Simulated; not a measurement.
# Cd2Br6Sr2, PBE: a self-consistent calculation at fixed positions

Program: an electronic-structure code (development build), plane waves with its own PAW datasets. The cell is a known structure type with other elements put in, then strained and with its atoms displaced. It was generated, and needn't be a real material.

## Input

Lengths are in Å, energies in eV and positions fractional. Keys for the starting density, mixing and convergence are left out.

```yaml
crystal:
  lattice:
    - [3.400674, 5.81385, 0.02994]
    - [-3.422498, 5.826451, 0.099469]
    - [-0.059757, 0.064213, 5.657935]
  atoms:
    - { symbol: Cd, position: [0.995186, 0.011593, 0.990305] }
    - { symbol: Cd, position: [0.995422, 0.007438, 0.496519] }
    - { symbol: Br, position: [0.190274, 0.617213, 0.263483] }
    - { symbol: Br, position: [0.383442, 0.808697, 0.740121] }
    - { symbol: Br, position: [0.184328, 0.200493, 0.249992] }
    - { symbol: Br, position: [0.827423, 0.377522, 0.750493] }
    - { symbol: Br, position: [0.613651, 0.19421, 0.23934] }
    - { symbol: Br, position: [0.802571, 0.80734, 0.741196] }
    - { symbol: Sr, position: [0.661933, 0.671945, 0.250629] }
    - { symbol: Sr, position: [0.326771, 0.32688, 0.742897] }
kpoints:
  mp_grid: { grid: [3, 3, 3], shift: [0.0, 0.5, 0.0] }
magnetization:
  spin_polarized: false
scf:
  occupations: { method: fermi_dirac }
  lower_state_search: "off"
hamiltonian:
  pseudopotentials: { kind: paw }
  xc: pbe
basis:
  ecutwfc: 420
```

## Result

- Free energy: -40302.1386 eV per cell, -4030.2139 eV per atom (its zero depends on the PAW datasets)
- Energy extrapolated to zero smearing: -40302.0896 eV per cell
- Valence electrons: 102
- k-points at the start of the run: 14
- Spin: not polarised

Electrons near each atom are the smooth valence density's integral over a sphere (radii in Å: Cd 1.40, Br 1.40, Sr 1.40). The spheres may overlap, only waves up to 11 Å⁻¹ are summed, and the values aren't ionic charges.

| Atom | Electrons |
|---|---|
| Cd 1 | 19.05 |
| Cd 2 | 19.05 |
| Br 3 | 6.25 |
| Br 4 | 6.26 |
| Br 5 | 6.29 |
| Br 6 | 6.30 |
| Br 7 | 6.26 |
| Br 8 | 6.27 |
| Sr 9 | 7.98 |
| Sr 10 | 7.99 |

Long-wave Fourier components of the smooth valence density, as its integral over the cell times exp(-iG·r), in electrons:

| h k l | d, Å | Re | Im |
|---|---|---|---|
| 0 1 0 | 5.894 | 27.8 | -2.38 |
| 1 0 0 | 5.877 | 28.3 | 0.59 |
| 1 1 0 | 5.819 | 26.3 | -1.65 |
| 0 0 1 | 5.656 | -1.12 | 0.68 |
| 0 1 1 | 4.142 | 0.76 | -0.17 |
| 1 1 1 | 4.102 | 0.63 | -0.80 |
| 1 0 -1 | 4.088 | -0.50 | -0.41 |
| 1 0 1 | 4.062 | 0.31 | 1.91 |
| 0 1 -1 | 4.023 | -0.22 | -2.21 |
| 1 1 -1 | 4.011 | -0.15 | -0.37 |
| 1 -1 0 | 3.411 | 33.8 | 3.77 |
| 1 2 0 | 3.377 | 34.1 | -2.00 |
| 2 1 0 | 3.367 | 33.9 | -0.30 |
| 1 -1 -1 | 2.948 | -0.11 | -0.27 |

This state isn't known to be the ground state.
